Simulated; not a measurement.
# Y2O4Cu2, r2SCAN0: a self-consistent calculation at fixed positions

Program: an electronic-structure code (development build), plane waves with its own PAW datasets. The cell is strained, with displaced atoms. It was generated, and needn't be a real material.

## Input

Lengths are in Å, energies in eV and positions fractional. Keys for the starting density, mixing and convergence are left out.

```yaml
crystal:
  lattice:
    - [1.824667, 3.150528, -0.080821]
    - [-1.770846, 3.119454, -0.066708]
    - [-0.045478, -0.27447, 11.845385]
  atoms:
    - { symbol: "Y", position: [0.003351, 0.995236, 0.001333] }
    - { symbol: "Y", position: [0.990543, 0.993174, 0.500637] }
    - { symbol: O, position: [0.330764, 0.341315, 0.091838] }
    - { symbol: O, position: [0.665275, 0.666614, 0.59134] }
    - { symbol: O, position: [0.338411, 0.332047, 0.411482] }
    - { symbol: O, position: [0.671985, 0.668815, 0.907772] }
    - { symbol: Cu, position: [0.332211, 0.332695, 0.250566] }
    - { symbol: Cu, position: [0.655282, 0.671584, 0.750187] }
kpoints:
  mp_grid: { grid: [4, 4, 1], shift: [0, 0, 0] }
magnetization:
  spin_polarized: false
scf:
  occupations: { method: fermi_dirac }
hamiltonian:
  pseudopotentials: { kind: paw }
  xc: r2scan0
basis:
  ecutwfc: 500
```

## Result

The hybrid ran on the mesh above. Its free energy and density were then corrected to a 6×6×2 mesh, by adding the change that an r2SCAN run showed between the two meshes.

- Free energy: -23259.8169 eV per cell, -2907.4771 eV per atom (its zero depends on the PAW datasets)
- Valence electrons: 84
- k-points at the start of the run: 10
- Spin: not polarised

Electrons near each atom are the smooth valence density's integral over a sphere (radii in Å: Y 1.40, O 0.95, Cu 1.40). The spheres may overlap, only waves up to 11 Å⁻¹ are summed, and the values aren't ionic charges.

| Atom | Electrons |
|---|---|
| Y 1 | 8.78 |
| Y 2 | 8.81 |
| O 3 | 5.74 |
| O 4 | 5.74 |
| O 5 | 5.74 |
| O 6 | 5.74 |
| Cu 7 | 18.73 |
| Cu 8 | 18.80 |

Long-wave Fourier components of the smooth valence density, as the integral over the cell of the density times exp(-iG·r), in electrons:

| h k l | d, Å | Re | Im |
|---|---|---|---|
| 0 0 1 | 11.835 | -0.14 | 0.07 |
| 0 0 2 | 5.918 | -8.43 | -0.12 |
| 0 0 3 | 3.945 | -0.31 | -0.13 |
| 1 0 0 | 3.141 | -14.2 | -0.31 |
| 1 1 0 | 3.132 | -13.0 | 0.46 |
| 0 1 0 | 3.095 | -13.1 | 0.72 |
| 1 1 -1 | 3.063 | -34.5 | -0.85 |
| 1 0 -1 | 3.059 | 34.0 | 0.60 |
| 1 0 1 | 3.014 | -33.0 | -1.29 |
| 0 1 -1 | 3.007 | 34.0 | -0.24 |
| 1 1 1 | 2.994 | 33.9 | -0.06 |
| 0 1 1 | 2.982 | -34.0 | 0.57 |
| 0 0 4 | 2.959 | 27.6 | -0.36 |
| 1 1 -2 | 2.823 | 20.0 | 1.51 |

This state isn't known to be the ground state.
